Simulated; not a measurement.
# Tl4HgP2, HSE06: a self-consistent calculation at fixed positions

Program: an electronic-structure code (development build), plane waves with its own PAW datasets. The cell is a known structure type with other elements put in, at an estimated volume. It was generated, and needn't be a real material.

## Input

Lengths are in Å, energies in eV and positions fractional. Keys for the starting density, mixing and convergence are left out.

```yaml
crystal:
  lattice:
    - [2.664679, 4.615359, 0.0]
    - [-2.664679, 4.615359, 0.0]
    - [0.0, -3.076903, 8.450599]
  atoms:
    - { symbol: Tl, position: [0.3891, 0.3891, 0.1673] }
    - { symbol: Tl, position: [0.6109, 0.6109, 0.8327] }
    - { symbol: Hg, position: [0.0, 0.0, 0.0] }
    - { symbol: P, position: [0.0883, 0.0883, 0.2649] }
    - { symbol: P, position: [0.9117, 0.9117, 0.7351] }
    - { symbol: Tl, position: [0.208, 0.208, 0.624] }
    - { symbol: Tl, position: [0.792, 0.792, 0.376] }
kpoints:
  mp_grid: { grid: [2, 2, 1], shift: [0, 0, 0] }
magnetization:
  spin_polarized: false
scf:
  occupations: { method: cold, width: 0.0419 }
hamiltonian:
  pseudopotentials: { kind: paw }
  xc: hse06
basis:
  ecutwfc: 420
```

## Result

The hybrid ran on the mesh above. Its free energy and density were then corrected to a 4×4×2 mesh, by adding the change that a PBE run showed between the two meshes.

- Free energy: -61117.8013 eV per cell, -8731.1145 eV per atom (its zero depends on the PAW datasets)
- Valence electrons: 82
- k-points at the start of the run: 3
- Spin: not polarised

Electrons near each atom are the smooth valence density's integral over a sphere (radii in Å: Tl 1.40, Hg 1.40, P 1.39). The spheres may overlap, only waves up to 11 Å⁻¹ are summed, and the values aren't ionic charges.

| Atom | Electrons |
|---|---|
| Tl 1 | 11.20 |
| Tl 2 | 11.20 |
| Hg 3 | 18.94 |
| P 4 | 4.50 |
| P 5 | 4.50 |
| Tl 6 | 11.19 |
| Tl 7 | 11.19 |

Long-wave Fourier components of the smooth valence density, as its integral over the cell times exp(-iG·r), in electrons:

| h k l | d, Å | Re | Im |
|---|---|---|---|
| 0 0 1 | 8.451 | 12.8 | 0.00 |
| 0 1 0 | 4.541 | 11.9 | 0.00 |
| 1 0 0 | 4.541 | 11.9 | 0.00 |
| 1 1 -1 | 4.541 | 11.9 | 0.00 |
| 0 1 -1 | 4.337 | 5.63 | 0.00 |
| 1 1 0 | 4.337 | 5.64 | 0.00 |
| 1 0 -1 | 4.337 | 5.63 | 0.00 |
| 0 0 2 | 4.225 | 0.35 | 0.00 |
| 0 1 1 | 3.731 | 3.83 | 0.00 |
| 1 1 -2 | 3.731 | 3.84 | 0.00 |
| 1 0 1 | 3.731 | 3.83 | 0.00 |
| 0 1 -2 | 3.413 | 39.4 | 0.00 |
| 1 0 -2 | 3.413 | 39.4 | 0.00 |
| 1 1 1 | 3.413 | 39.5 | 0.00 |

This state isn't known to be the ground state.
